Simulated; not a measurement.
# F6RhSn, a composed functional: a self-consistent calculation at fixed positions

Program: an electronic-structure code (development build), plane waves with its own PAW datasets. The cell is a known structure type with other elements put in, then strained and with its atoms displaced. It was generated, and needn't be a real material.

## Input

Lengths are in Å, energies in eV and positions fractional. Keys for the starting density, mixing and convergence are left out.

```yaml
crystal:
  lattice:
    - [5.203673, -0.039591, 0.024963]
    - [-2.636123, 4.569266, -0.012556]
    - [0.045106, -3.033054, 4.667022]
  atoms:
    - { symbol: F, position: [0.43344, 0.246186, 0.268346] }
    - { symbol: F, position: [0.045094, 0.457819, 0.232113] }
    - { symbol: F, position: [0.811248, 0.83206, 0.267668] }
    - { symbol: F, position: [0.571528, 0.778381, 0.760721] }
    - { symbol: F, position: [0.988192, 0.531112, 0.732615] }
    - { symbol: F, position: [0.165648, 0.168431, 0.777777] }
    - { symbol: Rh, position: [0.502558, 0.989871, 0.499736] }
    - { symbol: Sn, position: [0.007092, 0.005072, 0.967052] }
kpoints:
  mp_grid: { grid: [3, 3, 2], shift: [0, 0, 0] }
magnetization:
  spin_polarized: false
scf:
  occupations: { method: fermi_dirac }
hamiltonian:
  pseudopotentials: { kind: paw }
  xc:
    exchange: pbe
    correlation: pbe
    exx: { coeff: 0.154, omega: 0.323 }
basis:
  ecutwfc: 420
```

## Result

The hybrid ran on the mesh above. Its free energy and density were then corrected to a 4×5×4 mesh, by adding the change that a PBE run showed between the two meshes.

- Free energy: -17274.5896 eV per cell, -2159.3237 eV per atom (its zero depends on the PAW datasets)
- Valence electrons: 73
- k-points at the start of the run: 10
- Spin: not polarised

Electrons near each atom are the smooth valence density's integral over a sphere (radii in Å: F 0.96, Rh 1.40, Sn 1.40). The spheres may overlap, only waves up to 11 Å⁻¹ are summed, and the values aren't ionic charges.

| Atom | Electrons |
|---|---|
| F 1 | 6.66 |
| F 2 | 6.71 |
| F 3 | 6.64 |
| F 4 | 6.71 |
| F 5 | 6.66 |
| F 6 | 6.97 |
| Rh 7 | 15.43 |
| Sn 8 | 13.37 |

Long-wave Fourier components of the smooth valence density, as its integral over the cell times exp(-iG·r), in electrons:

| h k l | d, Å | Re | Im |
|---|---|---|---|
| 0 0 1 | 4.667 | -3.21 | 1.99 |
| 0 1 -1 | 4.326 | 1.35 | -4.70 |
| 1 -1 0 | 4.314 | 2.18 | 3.70 |
| 1 0 0 | 4.284 | 3.32 | -0.92 |
| 1 -1 1 | 3.827 | 15.8 | 0.94 |
| 0 1 0 | 3.814 | 17.0 | -0.04 |
| 1 0 -1 | 3.764 | 18.2 | -4.88 |
| 0 1 -2 | 2.774 | 19.5 | -6.31 |
| 1 0 1 | 2.771 | 20.9 | 0.86 |
| 1 -1 -1 | 2.762 | 22.5 | 0.01 |
| 1 -2 1 | 2.638 | 4.15 | 1.33 |
| 1 1 -1 | 2.603 | -0.07 | -3.44 |
| 2 -1 0 | 2.602 | 5.27 | 0.92 |
| 1 -1 2 | 2.393 | -5.75 | 6.27 |

This state isn't known to be the ground state.
